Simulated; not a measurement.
# CsF6Nb, r2SCAN with spin-orbit coupling: a self-consistent calculation at fixed positions

Program: an electronic-structure code (development build), plane waves with its own PAW datasets. The cell is strained, with displaced atoms. It was generated, and needn't be a real material.

## Input

Lengths are in Å, energies in eV and positions fractional. Keys for the starting density, mixing and convergence are left out.

```yaml
crystal:
  lattice:
    - [4.101257, 2.289111, 2.734718]
    - [-4.073223, 2.290093, 2.693372]
    - [0.014868, -4.540532, 2.681768]
  atoms:
    - { symbol: Cs, position: [0.026215, 0.979185, 0.013516] }
    - { symbol: F, position: [0.2233, 0.587123, 0.329916] }
    - { symbol: F, position: [0.322004, 0.195739, 0.589976] }
    - { symbol: F, position: [0.555397, 0.294666, 0.187888] }
    - { symbol: F, position: [0.816563, 0.41042, 0.692491] }
    - { symbol: F, position: [0.701305, 0.788266, 0.402232] }
    - { symbol: F, position: [0.430468, 0.672034, 0.836153] }
    - { symbol: Nb, position: [0.526666, 0.487607, 0.536481], spin: 1, spin_axis: [0.00282, -0.86103, 0.50855] }
kpoints:
  mp_grid: { grid: [4, 4, 4], shift: [0.0, 0.0, 0.5] }
magnetization:
  noncollinear: true
  spin_orbit: true
scf:
  occupations: { method: methfessel_paxton, width: 0.0604 }
hamiltonian:
  pseudopotentials: { kind: paw_fr }
  xc: r2scan
basis:
  ecutwfc: 500
```

## Result

- Free energy: -15098.9869 eV per cell, -1887.3734 eV per atom (its zero depends on the PAW datasets)
- Energy extrapolated to zero smearing: -15098.9869 eV per cell
- Valence electrons: 64
- k-points at the start of the run: 64
- Spin: spinor wavefunctions, with every site's spin moment under 0.01 μB

Electrons near each atom are the smooth valence density's integral over a sphere (radii in Å: Cs 1.40, F 0.96, Nb 1.40). The spheres may overlap, only waves up to 11 Å⁻¹ are summed, and the values aren't ionic charges.

| Atom | Electrons |
|---|---|
| Cs 1 | 6.68 |
| F 2 | 6.71 |
| F 3 | 6.76 |
| F 4 | 6.71 |
| F 5 | 6.78 |
| F 6 | 6.71 |
| F 7 | 6.73 |
| Nb 8 | 11.99 |

Long-wave Fourier components of the smooth valence density, as the integral over the cell of the density times exp(-iG·r), in electrons:

| h k l | d, Å | Re | Im |
|---|---|---|---|
| 1 0 0 | 5.341 | -16.9 | -0.09 |
| 0 1 0 | 5.295 | -16.0 | -0.32 |
| 0 0 1 | 5.200 | -13.9 | 1.16 |
| 1 -1 0 | 4.087 | 13.0 | -3.33 |
| 0 1 -1 | 3.978 | 9.39 | 4.41 |
| 1 0 -1 | 3.977 | 10.2 | -1.25 |
| 1 0 1 | 3.517 | 8.13 | -1.99 |
| 1 1 0 | 3.501 | 10.9 | 0.46 |
| 0 1 1 | 3.490 | 12.8 | -1.64 |
| 1 -1 1 | 3.224 | -6.36 | 1.55 |
| 1 -1 -1 | 3.203 | -7.90 | 1.34 |
| 1 1 -1 | 3.158 | -8.20 | -1.57 |
| 1 1 1 | 2.703 | 22.5 | 0.79 |
| 2 0 0 | 2.671 | -0.84 | 1.21 |

This state isn't known to be the ground state.
